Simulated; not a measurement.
# NiMn, LDA with spin-orbit coupling: a self-consistent calculation at fixed positions

Program: an electronic-structure code (development build), plane waves with its own PAW datasets. The cell is a known structure type with other elements put in, at an estimated volume. It was generated, and needn't be a real material.

## Input

Lengths are in Å, energies in eV and positions fractional. Keys for the starting density, mixing and convergence are left out.

```yaml
crystal:
  lattice:
    - [2.98387141, 0.0, 0.0]
    - [0.0, 2.98387141, 0.0]
    - [0.0, 0.0, 2.98387141]
  atoms:
    - { symbol: Ni, position: [0.0, 0.0, 0.0], spin: 1.52, spin_axis: [0.0, 0.0, 1.0] }
    - { symbol: Mn, position: [0.5, 0.5, 0.5], spin: 3.42, spin_axis: [0.46862, 0.0, 0.8834] }
kpoints:
  mp_grid: { grid: [6, 6, 6], shift: [0.0, 0.0, 0.0] }
magnetization:
  noncollinear: true
  spin_orbit: true
scf:
  occupations: { method: gaussian, width: 0.0667 }
hamiltonian:
  pseudopotentials: { kind: paw_fr }
  xc: lda
basis:
  ecutwfc: 420
```

## Result

The moments were held by a constraint that the input above leaves out: spin_locking {"lock_directions": true}.

- Free energy: -9614.3758 eV per cell, -4807.1879 eV per atom (its zero depends on the PAW datasets)
- Energy extrapolated to zero smearing: -9614.3737 eV per cell
- Valence electrons: 33
- k-points at the start of the run: 80
- Spin: spinor wavefunctions
- Total spin moment of the cell: about (1.7, 0.0, 3.9) μB

Electrons near each atom are the smooth valence density's integral over a sphere (radii in Å: Ni 1.38, Mn 1.40). The spheres may overlap, only waves up to 11 Å⁻¹ are summed, and the values aren't ionic charges. The spin moments are the program's own, under a smooth weight round each atom that overlaps its neighbours', so an atom can show some of a neighbour's spin and they needn't add up to the total.

| Atom | Electrons | Spin moment (x, y, z), μB |
|---|---|---|
| Ni 1 | 17.72 | 0.04, 0.00, 0.81 |
| Mn 2 | 14.43 | 1.54, 0.00, 2.92 |

Long-wave Fourier components of the smooth valence density, as its integral over the cell times exp(-iG·r), in electrons:

| h k l | d, Å | Re | Im |
|---|---|---|---|
| 0 0 1 | 2.984 | 3.24 | 0.00 |
| 0 1 0 | 2.984 | 3.24 | 0.00 |
| 1 0 0 | 2.984 | 3.24 | 0.00 |
| 0 1 1 | 2.110 | 18.8 | 0.00 |
| 0 1 -1 | 2.110 | 18.8 | 0.00 |
| 1 0 1 | 2.110 | 18.8 | 0.00 |
| 1 0 -1 | 2.110 | 18.8 | 0.00 |
| 1 1 0 | 2.110 | 18.8 | 0.00 |
| 1 -1 0 | 2.110 | 18.8 | 0.00 |
| 1 1 1 | 1.723 | 2.75 | 0.00 |
| 1 1 -1 | 1.723 | 2.75 | 0.00 |
| 1 -1 1 | 1.723 | 2.75 | 0.00 |
| 1 -1 -1 | 1.723 | 2.75 | 0.00 |
| 0 0 2 | 1.492 | 12.9 | 0.00 |
